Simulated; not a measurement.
# O6Li4Si2, PBE: a self-consistent calculation at fixed positions

Program: an electronic-structure code (development build), plane waves with its own PAW datasets. The cell is a slab in vacuum. It was generated, and needn't be a real material.

## Input

Lengths are in Å, energies in eV and positions fractional. Keys for the starting density, mixing and convergence are left out.

```yaml
crystal:
  lattice:
    - [5.332927, 0.0, 0.0]
    - [0.025415, -4.752904, 0.0]
    - [0.0, 0.0, 15.909979]
  atoms:
    - { symbol: O, position: [0.254304, 0.575197, 0.127128] }
    - { symbol: O, position: [0.087516, 0.06348, 0.254658] }
    - { symbol: O, position: [0.717982, 0.6024, 0.254667] }
    - { symbol: O, position: [0.573536, 0.07721, 0.127817] }
    - { symbol: O, position: [0.040409, 0.147141, 0.046129] }
    - { symbol: O, position: [0.830372, 0.644988, 0.040239] }
    - { symbol: Li, position: [0.23663, 0.006561, 0.144042] }
    - { symbol: Li, position: [0.099205, 0.524064, 0.248074] }
    - { symbol: Li, position: [0.728721, 0.031167, 0.255267] }
    - { symbol: Li, position: [0.575471, 0.514815, 0.129432] }
    - { symbol: Si, position: [0.104885, 0.472639, 0.039631] }
    - { symbol: Si, position: [0.768429, 0.984733, 0.037452] }
kpoints:
  mp_grid: { grid: [4, 4, 1], shift: [0.0, 0.5, 0.0] }
magnetization:
  spin_polarized: false
scf:
  occupations: { method: fermi_dirac, width: 0.0751 }
  lower_state_search: "off"
hamiltonian:
  pseudopotentials: { kind: paw }
  xc: pbe
basis:
  ecutwfc: 420
```

## Result

- Free energy: -5496.5645 eV per cell, -458.0470 eV per atom (its zero depends on the PAW datasets)
- Energy extrapolated to zero smearing: -5496.4149 eV per cell
- Valence electrons: 56
- k-points at the start of the run: 8
- Spin: not polarised

Electrons near each atom are the smooth valence density's integral over a sphere (radii in Å: O 0.95, Li 1.40, Si 1.40). The spheres may overlap, only waves up to 11 Å⁻¹ are summed, and the values aren't ionic charges.

| Atom | Electrons |
|---|---|
| O 1 | 5.76 |
| O 2 | 5.41 |
| O 3 | 5.37 |
| O 4 | 5.62 |
| O 5 | 5.98 |
| O 6 | 5.92 |
| Li 7 | 3.71 |
| Li 8 | 2.73 |
| Li 9 | 2.98 |
| Li 10 | 3.74 |
| Si 11 | 5.84 |
| Si 12 | 5.20 |

Long-wave Fourier components of the smooth valence density, as its integral over the cell times exp(-iG·r), in electrons:

| h k l | d, Å | Re | Im |
|---|---|---|---|
| 0 0 1 | 15.910 | 30.4 | -35.8 |
| 0 0 2 | 7.955 | -2.70 | -25.1 |
| 1 0 0 | 5.333 | 8.32 | 3.49 |
| 0 0 3 | 5.303 | -0.03 | -5.40 |
| 1 0 1 | 5.056 | 5.80 | -1.80 |
| 1 0 -1 | 5.056 | 3.33 | 4.00 |
| 0 1 0 | 4.753 | 0.63 | 0.93 |
| 0 1 1 | 4.554 | 0.52 | -1.03 |
| 0 1 -1 | 4.554 | -1.27 | 0.77 |
| 1 0 2 | 4.430 | 0.53 | 2.78 |
| 1 0 -2 | 4.430 | 5.84 | -1.29 |
| 0 1 2 | 4.080 | -1.56 | -0.81 |
| 0 1 -2 | 4.080 | -0.88 | -1.18 |
| 0 0 4 | 3.978 | 6.74 | -11.2 |

This state isn't known to be the ground state.
